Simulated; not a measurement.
# Pt4V2, PBEsol with spin-orbit coupling: a self-consistent calculation at fixed positions

Program: an electronic-structure code (development build), plane waves with its own PAW datasets. The cell matches entry 1538092 of the Crystallography Open Database, at 0.969 times its volume per atom.

## Input

Lengths are in Å, energies in eV and positions fractional. Keys for the starting density, mixing and convergence are left out.

```yaml
crystal:
  lattice:
    - [0.0, 0.0, 3.76009182]
    - [-2.70132912, 8.23559058, 0.0]
    - [1.35066456, 4.11779529, -1.88004591]
  atoms:
    - { symbol: Pt, position: [0.1705, 0.1705, 0.341] }
    - { symbol: Pt, position: [0.6705, 0.6705, 0.341] }
    - { symbol: Pt, position: [0.3295, 0.3295, 0.659] }
    - { symbol: Pt, position: [0.8295, 0.8295, 0.659] }
    - { symbol: V, position: [0.0, 0.0, 0.0], spin: 2, spin_axis: [0.28592, 0.8717, -0.39799] }
    - { symbol: V, position: [0.5, 0.5, 0.0], spin: 2, spin_axis: [0.28592, 0.8717, -0.39799] }
kpoints:
  mp_grid: { grid: [6, 4, 7], shift: [0.0, 0.5, 0.0] }
magnetization:
  noncollinear: true
  spin_orbit: true
scf:
  occupations: { method: fermi_dirac }
hamiltonian:
  pseudopotentials: { kind: paw_fr }
  xc: pbesol
basis:
  ecutwfc: 420
```

## Result

- Free energy: -55445.2509 eV per cell, -9240.8751 eV per atom (its zero depends on the PAW datasets)
- Energy extrapolated to zero smearing: -55445.1780 eV per cell
- Valence electrons: 98
- k-points at the start of the run: 84
- Spin: spinor wavefunctions, with every site's spin moment under 0.01 μB

Electrons near each atom are the smooth valence density's integral over a sphere (radii in Å: Pt 1.40, V 1.40). The spheres may overlap, only waves up to 11 Å⁻¹ are summed, and the values aren't ionic charges.

| Atom | Electrons |
|---|---|
| Pt 1 | 17.29 |
| Pt 2 | 17.29 |
| Pt 3 | 17.29 |
| Pt 4 | 17.29 |
| V 5 | 12.49 |
| V 6 | 12.49 |

Long-wave Fourier components of the smooth valence density, as its integral over the cell times exp(-iG·r), in electrons:

| h k l | d, Å | Re | Im |
|---|---|---|---|
| 0 2 1 | 4.118 | -2.35 | 0.00 |
| 1 1 0 | 3.421 | -7.95 | 0.00 |
| 1 -1 -1 | 3.421 | -7.95 | 0.00 |
| 0 0 1 | 2.567 | -5.27 | 0.00 |
| 0 2 0 | 2.567 | -5.27 | 0.00 |
| 1 3 1 | 2.217 | 42.2 | 0.00 |
| 1 -3 -2 | 2.217 | 42.2 | 0.00 |
| 1 -1 0 | 2.194 | 42.0 | 0.00 |
| 1 1 -1 | 2.194 | 42.0 | 0.00 |
| 0 4 2 | 2.059 | -5.88 | 0.00 |
| 1 1 1 | 1.936 | 0.93 | 0.00 |
| 1 -3 -1 | 1.936 | 0.93 | 0.00 |
| 1 3 0 | 1.936 | 0.93 | 0.00 |
| 1 -1 -2 | 1.936 | 0.93 | 0.00 |

This state isn't known to be the ground state.
